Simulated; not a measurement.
# AgFeO2, r2SCAN50: a self-consistent calculation at fixed positions

Program: an electronic-structure code (development build), plane waves with its own PAW datasets. The cell is a known structure type with other elements put in, then strained and with its atoms displaced. It was generated, and needn't be a real material.

## Input

Lengths are in Å, energies in eV and positions fractional. Keys for the starting density, mixing and convergence are left out.

```yaml
crystal:
  lattice:
    - [0.736046, -3.198753, -0.023505]
    - [0.033232, 1.697611, -2.705383]
    - [5.398464, 3.311855, 0.015389]
  atoms:
    - { symbol: Ag, position: [0.012085, 0.003991, 0.996814] }
    - { symbol: Fe, position: [0.510118, 0.495086, 0.501702] }
    - { symbol: O, position: [0.111985, 0.891022, 0.341696] }
    - { symbol: O, position: [0.87245, 0.116512, 0.661942] }
kpoints:
  mp_grid: { grid: [4, 4, 2], shift: [0, 0, 0] }
magnetization:
  spin_polarized: false
scf:
  occupations: { method: fermi_dirac, width: 0.054 }
hamiltonian:
  pseudopotentials: { kind: paw }
  xc: r2scan50
basis:
  ecutwfc: 500
```

## Result

The hybrid ran on the mesh above. Its free energy and density were then corrected to a 6×7×3 mesh, by adding the change that an r2SCAN run showed between the two meshes.

- Free energy: -13215.2228 eV per cell, -3303.8057 eV per atom (its zero depends on the PAW datasets)
- Valence electrons: 47
- k-points at the start of the run: 20
- Spin: not polarised

Electrons near each atom are the smooth valence density's integral over a sphere (radii in Å: Ag 1.40, Fe 1.40, O 0.95). The spheres may overlap, only waves up to 11 Å⁻¹ are summed, and the values aren't ionic charges.

| Atom | Electrons |
|---|---|
| Ag 1 | 18.12 |
| Fe 2 | 15.61 |
| O 3 | 5.69 |
| O 4 | 5.71 |

Long-wave Fourier components of the smooth valence density, as the integral over the cell of the density times exp(-iG·r), in electrons:

| h k l | d, Å | Re | Im |
|---|---|---|---|
| 0 0 1 | 5.936 | -3.65 | 0.55 |
| 0 0 2 | 2.968 | 19.8 | 0.35 |
| 1 -1 -1 | 2.797 | 7.77 | 0.64 |
| 1 0 0 | 2.761 | 7.21 | 0.10 |
| 1 0 -1 | 2.733 | 23.9 | -1.59 |
| 0 1 0 | 2.717 | 7.36 | -0.77 |
| 1 -1 0 | 2.638 | 22.7 | -1.50 |
| 0 1 1 | 2.624 | 22.9 | 0.11 |
| 1 -1 -2 | 2.434 | 13.3 | -2.39 |
| 0 1 -1 | 2.341 | 12.8 | 0.03 |
| 1 0 1 | 2.324 | 12.7 | -1.55 |
| 1 0 -2 | 2.274 | -6.17 | -1.22 |
| 0 1 2 | 2.173 | -5.74 | 0.34 |
| 1 -1 1 | 2.150 | -5.56 | 0.29 |

This state isn't known to be the ground state. Spin polarisation was switched off, and a magnetic state may lie much lower.
